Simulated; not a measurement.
# Cd4Tl4Bi4, r2SCAN: a self-consistent calculation at fixed positions

Program: an electronic-structure code (development build), plane waves with its own PAW datasets. The cell is a known structure type with other elements put in, at an estimated volume, with no exact symmetry. It was generated, and needn't be a real material.

## Input

Lengths are in Å, energies in eV and positions fractional. Keys for the starting density, mixing and convergence are left out.

```yaml
crystal:
  lattice:
    - [8.6010224, 0.24430481, 0.03120607]
    - [0.14594978, 4.8482167, -0.00560232]
    - [0.03249185, -0.00976413, 8.60508938]
  atoms:
    - { symbol: Cd, position: [0.848866, 0.720712, 0.438209] }
    - { symbol: Cd, position: [0.668556, 0.248669, 0.929633] }
    - { symbol: Cd, position: [0.31126, 0.729355, 0.065366] }
    - { symbol: Cd, position: [0.142247, 0.262708, 0.57337] }
    - { symbol: Tl, position: [0.516569, 0.790121, 0.69971] }
    - { symbol: Tl, position: [0.994265, 0.284145, 0.148999] }
    - { symbol: Tl, position: [0.99346, 0.774167, 0.802972] }
    - { symbol: Tl, position: [0.526869, 0.217793, 0.318411] }
    - { symbol: Bi, position: [0.705041, 0.805276, 0.078969] }
    - { symbol: Bi, position: [0.807264, 0.21801, 0.608427] }
    - { symbol: Bi, position: [0.178167, 0.788711, 0.424364] }
    - { symbol: Bi, position: [0.306607, 0.283353, 0.929043] }
kpoints:
  mp_grid: { grid: [2, 4, 2], shift: [0.0, 0.5, 0.5] }
magnetization:
  spin_polarized: false
scf:
  occupations: { method: cold, width: 0.1066 }
  lower_state_search: "off"
hamiltonian:
  pseudopotentials: { kind: paw }
  xc: r2scan
basis:
  ecutwfc: 500
```

## Result

- Free energy: -128549.3750 eV per cell, -10712.4479 eV per atom (its zero depends on the PAW datasets)
- Energy extrapolated to zero smearing: -128549.3746 eV per cell
- Valence electrons: 192
- k-points at the start of the run: 8
- Spin: not polarised

Electrons near each atom are the smooth valence density's integral over a sphere (radii in Å: Cd 1.40, Tl 1.40, Bi 1.40). The spheres may overlap, only waves up to 11 Å⁻¹ are summed, and the values aren't ionic charges.

| Atom | Electrons |
|---|---|
| Cd 1 | 18.75 |
| Cd 2 | 18.86 |
| Cd 3 | 18.83 |
| Cd 4 | 18.80 |
| Tl 5 | 11.20 |
| Tl 6 | 11.22 |
| Tl 7 | 11.26 |
| Tl 8 | 11.19 |
| Bi 9 | 13.00 |
| Bi 10 | 12.99 |
| Bi 11 | 12.97 |
| Bi 12 | 13.03 |

Long-wave Fourier components of the smooth valence density, as its integral over the cell times exp(-iG·r), in electrons:

| h k l | d, Å | Re | Im |
|---|---|---|---|
| 0 0 1 | 8.605 | 3.85 | 5.68 |
| 1 0 0 | 8.590 | 8.92 | 4.52 |
| 1 0 1 | 6.102 | -34.2 | -0.87 |
| 1 0 -1 | 6.056 | -28.4 | -2.88 |
| 0 1 0 | 4.842 | 3.90 | -0.90 |
| 1 1 0 | 4.328 | -1.19 | 9.43 |
| 0 0 2 | 4.302 | 40.0 | -4.86 |
| 2 0 0 | 4.295 | -24.3 | -6.67 |
| 0 1 -1 | 4.225 | -17.3 | -5.52 |
| 0 1 1 | 4.215 | 11.7 | -0.93 |
| 1 -1 0 | 4.116 | -8.33 | 3.50 |
| 1 1 1 | 3.869 | 20.0 | 8.37 |
| 1 1 -1 | 3.864 | 16.0 | 4.80 |
| 1 0 2 | 3.858 | -1.92 | -13.0 |

This state isn't known to be the ground state.
